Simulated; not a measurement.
# Tl2Sb2Bi2CO5, a composed functional: a self-consistent calculation at fixed positions

Program: an electronic-structure code (development build), plane waves with its own PAW datasets. The cell is a stack of two films. It was generated, and needn't be a real material.

## Input

Lengths are in Å, energies in eV and positions fractional. Keys for the starting density, mixing and convergence are left out.

```yaml
crystal:
  lattice:
    - [3.783343, 0.00135, 0.000174]
    - [-0.001349, -3.793087, -0.000408]
    - [0.000689, 0.001619, 15.092087]
  atoms:
    - { symbol: Tl, position: [0.192154, 0.524457, 0.059035] }
    - { symbol: Tl, position: [0.197012, 0.514409, 0.313942] }
    - { symbol: Sb, position: [0.723828, 0.028134, 0.191334] }
    - { symbol: Sb, position: [0.687464, 0.005373, 0.437223] }
    - { symbol: Bi, position: [0.91285, 0.84814, 0.898466] }
    - { symbol: Bi, position: [0.39188, 0.342331, 0.732705] }
    - { symbol: C, position: [0.909931, 0.834599, 0.588165] }
    - { symbol: O, position: [0.909979, 0.336998, 0.799008] }
    - { symbol: O, position: [0.434882, 0.844761, 0.800507] }
    - { symbol: O, position: [0.927578, 0.132798, 0.614759] }
    - { symbol: O, position: [0.903019, 0.557047, 0.618328] }
    - { symbol: O, position: [0.419809, 0.358097, 0.942711] }
kpoints:
  mp_grid: { grid: [5, 5, 2], shift: [0.5, 0.0, 0.5] }
magnetization:
  spin_polarized: false
scf:
  occupations: { method: fermi_dirac }
  lower_state_search: "off"
hamiltonian:
  pseudopotentials: { kind: paw }
  xc: { exchange: { b88: 0.48, slater: 0.52 }, correlation: pbesol }
basis:
  ecutwfc: 420
```

## Result

- Free energy: -62819.3254 eV per cell, -5234.9438 eV per atom (its zero depends on the PAW datasets)
- Energy extrapolated to zero smearing: -62819.2593 eV per cell
- Valence electrons: 120
- k-points at the start of the run: 25
- Spin: not polarised

Electrons near each atom are the smooth valence density's integral over a sphere (radii in Å: Tl 1.40, Sb 1.40, Bi 1.40, C 1.06, O 0.95). The spheres may overlap, only waves up to 11 Å⁻¹ are summed, and the values aren't ionic charges.

| Atom | Electrons |
|---|---|
| Tl 1 | 11.43 |
| Tl 2 | 11.28 |
| Sb 3 | 12.94 |
| Sb 4 | 12.94 |
| Bi 5 | 12.59 |
| Bi 6 | 12.98 |
| C 7 | 6.06 |
| O 8 | 5.70 |
| O 9 | 5.69 |
| O 10 | 6.12 |
| O 11 | 6.21 |
| O 12 | 5.54 |

Long-wave Fourier components of the smooth valence density, as its integral over the cell times exp(-iG·r), in electrons:

| h k l | d, Å | Re | Im |
|---|---|---|---|
| 0 0 1 | 15.092 | 5.77 | 11.0 |
| 0 0 2 | 7.546 | -11.2 | 6.78 |
| 0 0 3 | 5.031 | -1.26 | -1.11 |
| 0 1 0 | 3.793 | 1.12 | -4.07 |
| 1 0 0 | 3.783 | 6.79 | 7.62 |
| 0 0 4 | 3.773 | -5.36 | 4.61 |
| 0 1 -1 | 3.679 | -12.6 | 9.35 |
| 0 1 1 | 3.679 | -4.10 | -2.25 |
| 1 0 1 | 3.670 | 1.75 | -9.73 |
| 1 0 -1 | 3.670 | -2.50 | -13.4 |
| 0 1 -2 | 3.389 | 10.5 | 4.37 |
| 0 1 2 | 3.389 | -2.67 | 13.0 |
| 1 0 2 | 3.382 | 8.52 | -1.41 |
| 1 0 -2 | 3.382 | 4.61 | 10.4 |

This state isn't known to be the ground state.
